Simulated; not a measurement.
# Ag3Ge2CaZnCl3, LDA: a self-consistent calculation at fixed positions

Program: an electronic-structure code (development build), plane waves with its own PAW datasets. The cell is a stack of two films. It was generated, and needn't be a real material.

## Input

Lengths are in Å, energies in eV and positions fractional. Keys for the starting density, mixing and convergence are left out.

```yaml
crystal:
  lattice:
    - [4.537382, 0.001532, 0.005723]
    - [0.001532, 4.546925, 0.039233]
    - [0.014047, 0.096304, 11.079096]
  atoms:
    - { symbol: Ag, position: [0.969837, 0.648903, 0.358318] }
    - { symbol: Ag, position: [0.445252, 0.119732, 0.381631] }
    - { symbol: Ge, position: [0.435469, 0.593488, 0.293434] }
    - { symbol: Ge, position: [0.479153, 0.616994, 0.063559] }
    - { symbol: Ca, position: [0.939325, 0.073608, 0.162269] }
    - { symbol: Zn, position: [0.20145, 0.790945, 0.848293] }
    - { symbol: Ag, position: [0.79803, 0.306212, 0.629106] }
    - { symbol: Cl, position: [0.261997, 0.775458, 0.628151] }
    - { symbol: Cl, position: [0.729499, 0.81171, 0.857195] }
    - { symbol: Cl, position: [0.217553, 0.288886, 0.863667] }
kpoints:
  mp_grid: { grid: [4, 4, 2], shift: [0.0, 0.5, 0.0] }
magnetization:
  spin_polarized: false
scf:
  occupations: { method: fermi_dirac }
  lower_state_search: "off"
hamiltonian:
  pseudopotentials: { kind: paw }
  xc: lda
basis:
  ecutwfc: 420
```

## Result

- Free energy: -38957.6332 eV per cell, -3895.7633 eV per atom (its zero depends on the PAW datasets)
- Energy extrapolated to zero smearing: -38957.5697 eV per cell
- Valence electrons: 128
- k-points at the start of the run: 16
- Spin: not polarised

Electrons near each atom are the smooth valence density's integral over a sphere (radii in Å: Ag 1.40, Ge 1.40, Ca 1.40, Zn 1.40, Cl 1.28). The spheres may overlap, only waves up to 11 Å⁻¹ are summed, and the values aren't ionic charges.

| Atom | Electrons |
|---|---|
| Ag 1 | 18.22 |
| Ag 2 | 18.10 |
| Ge 3 | 13.37 |
| Ge 4 | 12.72 |
| Ca 5 | 8.35 |
| Zn 6 | 11.65 |
| Ag 7 | 17.70 |
| Cl 8 | 6.10 |
| Cl 9 | 6.31 |
| Cl 10 | 6.27 |

Long-wave Fourier components of the smooth valence density, as its integral over the cell times exp(-iG·r), in electrons:

| h k l | d, Å | Re | Im |
|---|---|---|---|
| 0 0 1 | 11.078 | -13.4 | -15.2 |
| 0 0 2 | 5.539 | -14.3 | 22.2 |
| 0 1 0 | 4.546 | -11.0 | 12.8 |
| 1 0 0 | 4.537 | -7.24 | -5.42 |
| 0 1 1 | 4.232 | 8.55 | 21.1 |
| 1 0 1 | 4.202 | -7.43 | 3.77 |
| 1 0 -1 | 4.195 | -0.42 | -21.5 |
| 0 1 -1 | 4.181 | -7.61 | 9.34 |
| 0 0 3 | 3.693 | 24.4 | -1.62 |
| 0 1 2 | 3.544 | -17.5 | 0.34 |
| 1 0 2 | 3.514 | 15.9 | -0.71 |
| 1 0 -2 | 3.506 | -29.2 | 5.87 |
| 0 1 -2 | 3.485 | 20.0 | -9.59 |
| 1 1 0 | 3.213 | 17.6 | -1.13 |

This state isn't known to be the ground state.
